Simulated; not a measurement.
# Au4Os2, PBE: a self-consistent calculation at fixed positions

Program: an electronic-structure code (development build), plane waves with its own PAW datasets. The cell is a known structure type with other elements put in, at an estimated volume. It was generated, and needn't be a real material.

## Input

Lengths are in Å, energies in eV and positions fractional. Keys for the starting density, mixing and convergence are left out.

```yaml
crystal:
  lattice:
    - [5.552352, 0.0, 0.0]
    - [0.0, 5.552352, 0.0]
    - [0.0, 0.0, 3.926824]
  atoms:
    - { symbol: Au, position: [0.313, 0.313, 0.0] }
    - { symbol: Au, position: [0.187, 0.813, 0.5] }
    - { symbol: Au, position: [0.687, 0.687, 0.0] }
    - { symbol: Au, position: [0.813, 0.187, 0.5] }
    - { symbol: Os, position: [0.0, 0.0, 0.0], spin: 2, spin_axis: [0.83719, 0.09911, -0.53786] }
    - { symbol: Os, position: [0.5, 0.5, 0.5], spin: 2, spin_axis: [-0.93721, -0.30961, -0.16055] }
kpoints:
  mp_grid: { grid: [3, 3, 5], shift: [0.0, 0.0, 0.5] }
magnetization:
  noncollinear: true
  spin_orbit: false
scf:
  occupations: { method: fermi_dirac }
hamiltonian:
  pseudopotentials: { kind: paw }
  xc: pbe
basis:
  ecutwfc: 420
```

## Result

- Free energy: -75357.5150 eV per cell, -12559.5858 eV per atom (its zero depends on the PAW datasets)
- Energy extrapolated to zero smearing: -75357.3933 eV per cell
- Valence electrons: 108
- k-points at the start of the run: 9
- Spin: spinor wavefunctions, with every site's spin moment under 0.01 μB

Electrons near each atom are the smooth valence density's integral over a sphere (radii in Å: Au 1.40, Os 1.40). The spheres may overlap, only waves up to 11 Å⁻¹ are summed, and the values aren't ionic charges.

| Atom | Electrons |
|---|---|
| Au 1 | 18.11 |
| Au 2 | 18.11 |
| Au 3 | 18.11 |
| Au 4 | 18.11 |
| Os 5 | 15.26 |
| Os 6 | 15.26 |

Long-wave Fourier components of the smooth valence density, as its integral over the cell times exp(-iG·r), in electrons:

| h k l | d, Å | Re | Im |
|---|---|---|---|
| 1 1 0 | 3.926 | 30.8 | 0.00 |
| 1 -1 0 | 3.926 | 30.8 | 0.00 |
| 0 1 1 | 3.206 | 0.27 | 0.00 |
| 0 1 -1 | 3.206 | 0.27 | 0.00 |
| 1 0 1 | 3.206 | 0.27 | 0.00 |
| 1 0 -1 | 3.206 | 0.27 | 0.00 |
| 1 1 1 | 2.776 | -36.9 | 0.00 |
| 1 1 -1 | 2.776 | -36.9 | 0.00 |
| 1 -1 1 | 2.776 | 36.9 | 0.00 |
| 1 -1 -1 | 2.776 | 36.9 | 0.00 |
| 0 2 0 | 2.776 | -13.7 | 0.00 |
| 2 0 0 | 2.776 | -13.7 | 0.00 |
| 1 2 0 | 2.483 | 25.2 | 0.00 |
| 1 -2 0 | 2.483 | -25.2 | 0.00 |

This state isn't known to be the ground state.
